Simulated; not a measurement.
# Ga2Y2Au2, ωPBEh: a self-consistent calculation at fixed positions

Program: an electronic-structure code (development build), plane waves with its own PAW datasets. The cell is a known structure type with other elements put in, at an estimated volume. It was generated, and needn't be a real material.

## Input

Lengths are in Å, energies in eV and positions fractional. Keys for the starting density, mixing and convergence are left out.

```yaml
crystal:
  lattice:
    - [4.357684, 0.0, 0.0]
    - [-2.178842, 3.773868, 0.0]
    - [0.0, 0.0, 7.66863]
  atoms:
    - { symbol: Ga, position: [0.3333, 0.6667, 0.775] }
    - { symbol: Ga, position: [0.6666, 0.3333, 0.275] }
    - { symbol: "Y", position: [0.0, 0.0, 0.0] }
    - { symbol: "Y", position: [0.0, 0.0, 0.5] }
    - { symbol: Au, position: [0.3333, 0.6667, 0.234] }
    - { symbol: Au, position: [0.6666, 0.3333, 0.734] }
kpoints:
  mp_grid: { grid: [3, 3, 2], shift: [0, 0, 0] }
magnetization:
  spin_polarized: false
scf:
  occupations: { method: fermi_dirac }
hamiltonian:
  pseudopotentials: { kind: paw }
  xc: wpbeh
basis:
  ecutwfc: 420
```

## Result

The hybrid ran on the mesh above. Its free energy and density were then corrected to a 5×5×3 mesh, by adding the change that a PBE run showed between the two meshes.

- Free energy: -41553.4270 eV per cell, -6925.5712 eV per atom (its zero depends on the PAW datasets)
- Valence electrons: 86
- k-points at the start of the run: 8
- Spin: not polarised

Electrons near each atom are the smooth valence density's integral over a sphere (radii in Å: Ga 1.40, Y 1.40, Au 1.40). The spheres may overlap, only waves up to 11 Å⁻¹ are summed, and the values aren't ionic charges.

| Atom | Electrons |
|---|---|
| Ga 1 | 12.30 |
| Ga 2 | 12.30 |
| Y 3 | 8.77 |
| Y 4 | 8.77 |
| Au 5 | 18.09 |
| Au 6 | 18.09 |

Long-wave Fourier components of the smooth valence density, as its integral over the cell times exp(-iG·r), in electrons:

| h k l | d, Å | Re | Im |
|---|---|---|---|
| 0 0 2 | 3.834 | -33.8 | 0.75 |
| 0 1 0 | 3.774 | -11.0 | 0.00 |
| 1 0 0 | 3.774 | -11.0 | -0.01 |
| 1 -1 0 | 3.774 | -11.0 | -0.01 |
| 0 1 1 | 3.386 | 5.71 | 4.91 |
| 0 1 -1 | 3.386 | -5.71 | 4.91 |
| 1 0 1 | 3.386 | -5.71 | -4.90 |
| 1 0 -1 | 3.386 | 5.71 | -4.90 |
| 1 -1 1 | 3.386 | 5.71 | 4.90 |
| 1 -1 -1 | 3.386 | -5.71 | 4.90 |
| 0 1 2 | 2.690 | 27.4 | -0.56 |
| 0 1 -2 | 2.690 | 27.4 | 0.56 |
| 1 0 2 | 2.690 | 27.4 | -0.55 |
| 1 0 -2 | 2.690 | 27.4 | 0.56 |

This state isn't known to be the ground state.
